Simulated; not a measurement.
# Cu6S6, a composed functional: a self-consistent calculation at fixed positions

Program: an electronic-structure code (development build), plane waves with its own PAW datasets. The cell matches entry 9009723 of the Crystallography Open Database, at 1.026 times its volume per atom.

## Input

Lengths are in Å, energies in eV and positions fractional. Keys for the starting density, mixing and convergence are left out.

```yaml
crystal:
  lattice:
    - [3.82918629, 0.0, 0.0]
    - [-1.91459314, 3.31617015, 0.0]
    - [0.0, 0.0, 16.52521858]
  atoms:
    - { symbol: Cu, position: [0.33333, 0.66667, 0.75] }
    - { symbol: Cu, position: [0.66666, 0.33333, 0.25] }
    - { symbol: Cu, position: [0.33333, 0.66667, 0.10724] }
    - { symbol: Cu, position: [0.66666, 0.33333, 0.60724] }
    - { symbol: Cu, position: [0.33333, 0.66667, 0.39276] }
    - { symbol: Cu, position: [0.66667, 0.33334, 0.89276] }
    - { symbol: S, position: [0.33333, 0.66667, 0.25] }
    - { symbol: S, position: [0.66666, 0.33333, 0.75] }
    - { symbol: S, position: [0.0, 0.0, 0.0637] }
    - { symbol: S, position: [0.0, 0.0, 0.5637] }
    - { symbol: S, position: [0.0, 0.0, 0.4363] }
    - { symbol: S, position: [0.0, 0.0, 0.9363] }
kpoints:
  mp_grid: { grid: [5, 5, 1], shift: [0.0, 0.0, 0.0] }
magnetization:
  spin_polarized: false
scf:
  occupations: { method: fermi_dirac }
  lower_state_search: "off"
hamiltonian:
  pseudopotentials: { kind: paw }
  xc: { exchange: r2scan, correlation: pbesol }
basis:
  ecutwfc: 500
```

## Result

- Free energy: -45270.6153 eV per cell, -3772.5513 eV per atom (its zero depends on the PAW datasets)
- Energy extrapolated to zero smearing: -45270.5549 eV per cell
- Valence electrons: 150
- k-points at the start of the run: 5
- Spin: not polarised

Electrons near each atom are the smooth valence density's integral over a sphere (radii in Å: Cu 1.40, S 1.32). The spheres may overlap, only waves up to 11 Å⁻¹ are summed, and the values aren't ionic charges.

| Atom | Electrons |
|---|---|
| Cu 1 | 18.82 |
| Cu 2 | 18.82 |
| Cu 3 | 18.67 |
| Cu 4 | 18.67 |
| Cu 5 | 18.67 |
| Cu 6 | 18.67 |
| S 7 | 5.62 |
| S 8 | 5.62 |
| S 9 | 5.51 |
| S 10 | 5.51 |
| S 11 | 5.51 |
| S 12 | 5.51 |

Long-wave Fourier components of the smooth valence density, as its integral over the cell times exp(-iG·r), in electrons:

| h k l | d, Å | Re | Im |
|---|---|---|---|
| 0 0 2 | 8.263 | -16.2 | 0.00 |
| 0 0 4 | 4.131 | -18.9 | 0.00 |
| 1 0 0 | 3.316 | -36.8 | 0.00 |
| 1 -1 0 | 3.316 | -36.8 | 0.00 |
| 0 1 0 | 3.316 | -36.8 | 0.00 |
| 1 0 1 | 3.251 | -11.6 | 0.00 |
| 1 0 -1 | 3.251 | 11.6 | 0.00 |
| 1 -1 1 | 3.251 | 11.6 | 0.00 |
| 1 -1 -1 | 3.251 | -11.6 | 0.00 |
| 0 1 1 | 3.251 | 11.6 | 0.00 |
| 0 1 -1 | 3.251 | -11.6 | 0.00 |
| 1 0 2 | 3.078 | 18.3 | 0.00 |
| 1 0 -2 | 3.078 | 18.3 | 0.00 |
| 1 -1 2 | 3.078 | 18.3 | 0.00 |

This state isn't known to be the ground state.
